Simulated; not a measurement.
# FeTl, LDA: a self-consistent calculation at fixed positions

Program: an electronic-structure code (development build), plane waves with its own PAW datasets. The system is an isolated atom, molecule or cluster in a periodic box.

## Input

Lengths are in Å, energies in eV and positions fractional. Keys for the starting density, mixing and convergence are left out.

```yaml
crystal:
  lattice:
    - [11.34578, 0.0, 0.0]
    - [0.0, 11.755243, 0.0]
    - [0.0, 0.0, 8.870155]
  atoms:
    - { symbol: Fe, position: [0.622626633, 0.624030811, 0.496757111], spin: 4.0 }
    - { symbol: Tl, position: [0.377373367, 0.375969189, 0.503242889], spin: -1.0 }
kpoints:
  mp_grid: { grid: [1, 1, 1], shift: [0.0, 0.0, 0.0] }
magnetization:
  spin_polarized: true
scf:
  occupations: { method: gaussian, width: 0.0294 }
hamiltonian:
  pseudopotentials: { kind: paw }
  xc: lda
basis:
  ecutwfc: 420
```

## Result

- Free energy: -15558.3789 eV per cell, -7779.1895 eV per atom (its zero depends on the PAW datasets)
- Energy extrapolated to zero smearing: -15558.3789 eV per cell
- Valence electrons: 29
- k-points at the start of the run: 1
- Spin: collinear
- Total spin moment of the cell: about 3.0 μB

Electrons near each atom are the smooth valence density's integral over a sphere (radii in Å: Fe 1.40, Tl 1.40). The spheres may overlap, only waves up to 11 Å⁻¹ are summed, and the values aren't ionic charges. The spin moments are the program's own, from other spheres that don't overlap.

| Atom | Electrons | Spin moment, μB |
|---|---|---|
| Fe 1 | 14.78 | 3.60 |
| Tl 2 | 11.11 | -0.31 |

Long-wave Fourier components of the smooth valence density, as its integral over the cell times exp(-iG·r), in electrons:

| h k l | d, Å | Re | Im |
|---|---|---|---|
| 0 1 0 | 11.755 | -19.9 | 2.46 |
| 1 0 0 | 11.346 | -20.0 | 2.45 |
| 0 0 1 | 8.870 | -27.1 | -0.07 |
| 1 1 0 | 8.164 | 0.73 | -3.64 |
| 1 -1 0 | 8.164 | 26.8 | 0.03 |
| 0 1 1 | 7.081 | 19.0 | -2.51 |
| 0 1 -1 | 7.081 | 18.3 | -2.62 |
| 1 0 1 | 6.988 | 19.1 | -2.49 |
| 1 0 -1 | 6.988 | 18.4 | -2.60 |
| 1 1 1 | 6.007 | -1.15 | 3.77 |
| 1 1 -1 | 6.007 | -0.13 | 3.78 |
| 1 -1 1 | 6.007 | -25.2 | -0.11 |
| 1 -1 -1 | 6.007 | -25.2 | 0.04 |
| 0 2 0 | 5.878 | 0.41 | -3.80 |

This state isn't known to be the ground state.
